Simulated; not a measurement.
# Mn2S4K4, PBE: a self-consistent calculation at fixed positions

Program: an electronic-structure code (development build), plane waves with its own PAW datasets. The cell matches entry 1539891 of the Crystallography Open Database, at 1.005 times its volume per atom.

## Input

Lengths are in Å, energies in eV and positions fractional. Keys for the starting density, mixing and convergence are left out.

```yaml
crystal:
  lattice:
    - [0.0, 0.0, 6.189178]
    - [6.943419, 0.0, 0.0]
    - [3.471709, 6.328407, -3.094589]
  atoms:
    - { symbol: Mn, position: [0.25, 0.0, 0.0] }
    - { symbol: Mn, position: [0.75, 0.0, 0.0] }
    - { symbol: S, position: [0.8965, 0.2988, 0.793] }
    - { symbol: S, position: [0.1035, 0.7012, 0.207] }
    - { symbol: S, position: [0.6035, 0.0918, 0.207] }
    - { symbol: S, position: [0.3965, 0.9082, 0.793] }
    - { symbol: K, position: [0.1478, 0.1972, 0.2956] }
    - { symbol: K, position: [0.8522, 0.8028, 0.7044] }
    - { symbol: K, position: [0.3522, 0.4928, 0.7044] }
    - { symbol: K, position: [0.6478, 0.5072, 0.2956] }
kpoints:
  mp_grid: { grid: [3, 3, 3], shift: [0.0, 0.0, 0.5] }
magnetization:
  spin_polarized: false
scf:
  occupations: { method: fermi_dirac }
  lower_state_search: "off"
hamiltonian:
  pseudopotentials: { kind: paw }
  xc: pbe
basis:
  ecutwfc: 420
```

## Result

- Free energy: -17563.2283 eV per cell, -1756.3228 eV per atom (its zero depends on the PAW datasets)
- Energy extrapolated to zero smearing: -17563.0319 eV per cell
- Valence electrons: 90
- k-points at the start of the run: 8
- Spin: not polarised

Electrons near each atom are the smooth valence density's integral over a sphere (radii in Å: Mn 1.40, S 1.32, K 1.40). The spheres may overlap, only waves up to 11 Å⁻¹ are summed, and the values aren't ionic charges.

| Atom | Electrons |
|---|---|
| Mn 1 | 14.30 |
| Mn 2 | 14.30 |
| S 3 | 5.29 |
| S 4 | 5.29 |
| S 5 | 5.29 |
| S 6 | 5.29 |
| K 7 | 7.84 |
| K 8 | 7.84 |
| K 9 | 7.84 |
| K 10 | 7.84 |

Long-wave Fourier components of the smooth valence density, as its integral over the cell times exp(-iG·r), in electrons:

| h k l | d, Å | Re | Im |
|---|---|---|---|
| 0 0 1 | 6.328 | 24.2 | 0.00 |
| 0 1 0 | 6.088 | 22.4 | 0.00 |
| 0 1 1 | 6.088 | 22.4 | 0.00 |
| 1 1 1 | 3.732 | -5.76 | 0.00 |
| 1 1 -1 | 3.732 | 5.76 | 0.00 |
| 1 -1 0 | 3.732 | 5.76 | 0.00 |
| 1 -1 -2 | 3.732 | -5.76 | 0.00 |
| 0 1 2 | 3.606 | 33.2 | 0.00 |
| 0 1 -1 | 3.606 | 33.2 | 0.00 |
| 0 2 1 | 3.472 | 3.64 | 0.00 |
| 0 0 2 | 3.164 | -6.41 | 0.00 |
| 2 0 -1 | 3.095 | 10.8 | 0.00 |
| 0 2 0 | 3.044 | 20.7 | 0.00 |
| 0 2 2 | 3.044 | 20.7 | 0.00 |

This state isn't known to be the ground state.
